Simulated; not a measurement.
# Y2Sr2Cu2S6, PBE: a self-consistent calculation at fixed positions

Program: an electronic-structure code (development build), plane waves with its own PAW datasets. The cell is a known structure type with other elements put in, then strained and with its atoms displaced. It was generated, and needn't be a real material.

## Input

Lengths are in Å, energies in eV and positions fractional. Keys for the starting density, mixing and convergence are left out.

```yaml
crystal:
  lattice:
    - [3.896932, 0.019117, -0.006226]
    - [1.916911, -6.627485, -0.089041]
    - [0.01601, -0.133863, -10.282182]
  atoms:
    - { symbol: "Y", position: [0.976717, 0.013922, 0.999127] }
    - { symbol: "Y", position: [0.007194, 0.996266, 0.501457] }
    - { symbol: Sr, position: [0.760984, 0.506844, 0.754915] }
    - { symbol: Sr, position: [0.256781, 0.492652, 0.240111] }
    - { symbol: Cu, position: [0.488754, 0.061999, 0.757554] }
    - { symbol: Cu, position: [0.52332, 0.949083, 0.249011] }
    - { symbol: S, position: [0.351888, 0.277732, 0.92965] }
    - { symbol: S, position: [0.668988, 0.727864, 0.426383] }
    - { symbol: S, position: [0.648008, 0.728259, 0.063545] }
    - { symbol: S, position: [0.347148, 0.283106, 0.568031] }
    - { symbol: S, position: [0.054567, 0.852268, 0.746005] }
    - { symbol: S, position: [0.934074, 0.145951, 0.246036] }
kpoints:
  mp_grid: { grid: [5, 3, 2], shift: [0.0, 0.5, 0.0] }
magnetization:
  spin_polarized: false
scf:
  occupations: { method: fermi_dirac }
  lower_state_search: "off"
hamiltonian:
  pseudopotentials: { kind: paw }
  xc: pbe
basis:
  ecutwfc: 420
```

## Result

- Free energy: -33468.7286 eV per cell, -2789.0607 eV per atom (its zero depends on the PAW datasets)
- Energy extrapolated to zero smearing: -33468.7284 eV per cell
- Valence electrons: 116
- k-points at the start of the run: 16
- Spin: not polarised

Electrons near each atom are the smooth valence density's integral over a sphere (radii in Å: Y 1.40, Sr 1.40, Cu 1.40, S 1.32). The spheres may overlap, only waves up to 11 Å⁻¹ are summed, and the values aren't ionic charges.

| Atom | Electrons |
|---|---|
| Y 1 | 8.89 |
| Y 2 | 8.84 |
| Sr 3 | 8.02 |
| Sr 4 | 8.00 |
| Cu 5 | 18.71 |
| Cu 6 | 18.73 |
| S 7 | 5.45 |
| S 8 | 5.40 |
| S 9 | 5.38 |
| S 10 | 5.35 |
| S 11 | 5.48 |
| S 12 | 5.50 |

Long-wave Fourier components of the smooth valence density, as its integral over the cell times exp(-iG·r), in electrons:

| h k l | d, Å | Re | Im |
|---|---|---|---|
| 0 0 1 | 10.280 | 1.93 | 0.18 |
| 0 1 0 | 6.635 | 38.1 | -1.62 |
| 0 1 1 | 5.642 | 12.1 | -1.86 |
| 0 1 -1 | 5.510 | -11.4 | -0.66 |
| 0 0 2 | 5.140 | -29.6 | 0.89 |
| 0 1 2 | 4.115 | -10.2 | 2.05 |
| 0 1 -2 | 4.013 | -11.1 | -0.69 |
| 1 0 0 | 3.749 | -19.9 | 2.32 |
| 1 1 0 | 3.729 | -22.7 | 3.34 |
| 1 0 -1 | 3.527 | -1.05 | 0.43 |
| 1 1 1 | 3.517 | -4.76 | 0.52 |
| 1 0 1 | 3.517 | -1.66 | 1.51 |
| 1 1 -1 | 3.494 | 3.51 | 0.30 |
| 0 0 3 | 3.426 | -3.51 | 0.39 |

This state isn't known to be the ground state.
